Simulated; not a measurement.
# Ga2, PBE: a self-consistent calculation at fixed positions

Program: an electronic-structure code (development build), plane waves with its own PAW datasets. The system is an isolated atom, molecule or cluster in a periodic box.

## Input

Lengths are in Å, energies in eV and positions fractional. Keys for the starting density, mixing and convergence are left out.

```yaml
crystal:
  lattice:
    - [8.855012, 0.0, 0.0]
    - [0.0, 9.46868, 0.0]
    - [0.0, 0.0, 8.689433]
  atoms:
    - { symbol: Ga, position: [0.54487788, 0.409655221, 0.544841269], spin: 1.5 }
    - { symbol: Ga, position: [0.45512212, 0.590344779, 0.455158731], spin: 1.5 }
kpoints:
  mp_grid: { grid: [1, 1, 1], shift: [0.0, 0.0, 0.0] }
magnetization:
  spin_polarized: true
scf:
  occupations: { method: gaussian, width: 0.0123 }
hamiltonian:
  pseudopotentials: { kind: paw }
  xc: pbe
basis:
  ecutwfc: 420
total_charge: 1
```

## Result

- Free energy: -7557.0686 eV per cell, -3778.5343 eV per atom (its zero depends on the PAW datasets)
- Energy extrapolated to zero smearing: -7557.0686 eV per cell
- Valence electrons: 25
- k-points at the start of the run: 1
- Spin: collinear
- Total spin moment of the cell: about 1.0 μB

Electrons near each atom are the smooth valence density's integral over a sphere (radii in Å: Ga 1.40). The spheres may overlap, only waves up to 11 Å⁻¹ are summed, and the values aren't ionic charges. The spin moments are the program's own, from other spheres that don't overlap.

| Atom | Electrons | Spin moment, μB |
|---|---|---|
| Ga 1 | 11.85 | 0.06 |
| Ga 2 | 11.85 | 0.06 |

Long-wave Fourier components of the smooth valence density, as its integral over the cell times exp(-iG·r), in electrons:

| h k l | d, Å | Re | Im |
|---|---|---|---|
| 0 1 0 | 9.469 | -20.3 | 0.00 |
| 1 0 0 | 8.855 | -23.0 | 0.00 |
| 0 0 1 | 8.689 | -22.9 | 0.00 |
| 1 1 0 | 6.468 | 22.2 | 0.00 |
| 1 -1 0 | 6.468 | 15.3 | 0.00 |
| 0 1 1 | 6.402 | 22.1 | 0.00 |
| 0 1 -1 | 6.402 | 15.3 | 0.00 |
| 1 0 1 | 6.202 | 19.5 | 0.00 |
| 1 0 -1 | 6.202 | 22.7 | 0.00 |
| 1 1 1 | 5.188 | -22.3 | 0.00 |
| 1 1 -1 | 5.188 | -18.5 | 0.00 |
| 1 -1 1 | 5.188 | -9.61 | 0.00 |
| 1 -1 -1 | 5.188 | -18.5 | 0.00 |
| 0 2 0 | 4.734 | 9.33 | 0.00 |

This state isn't known to be the ground state.
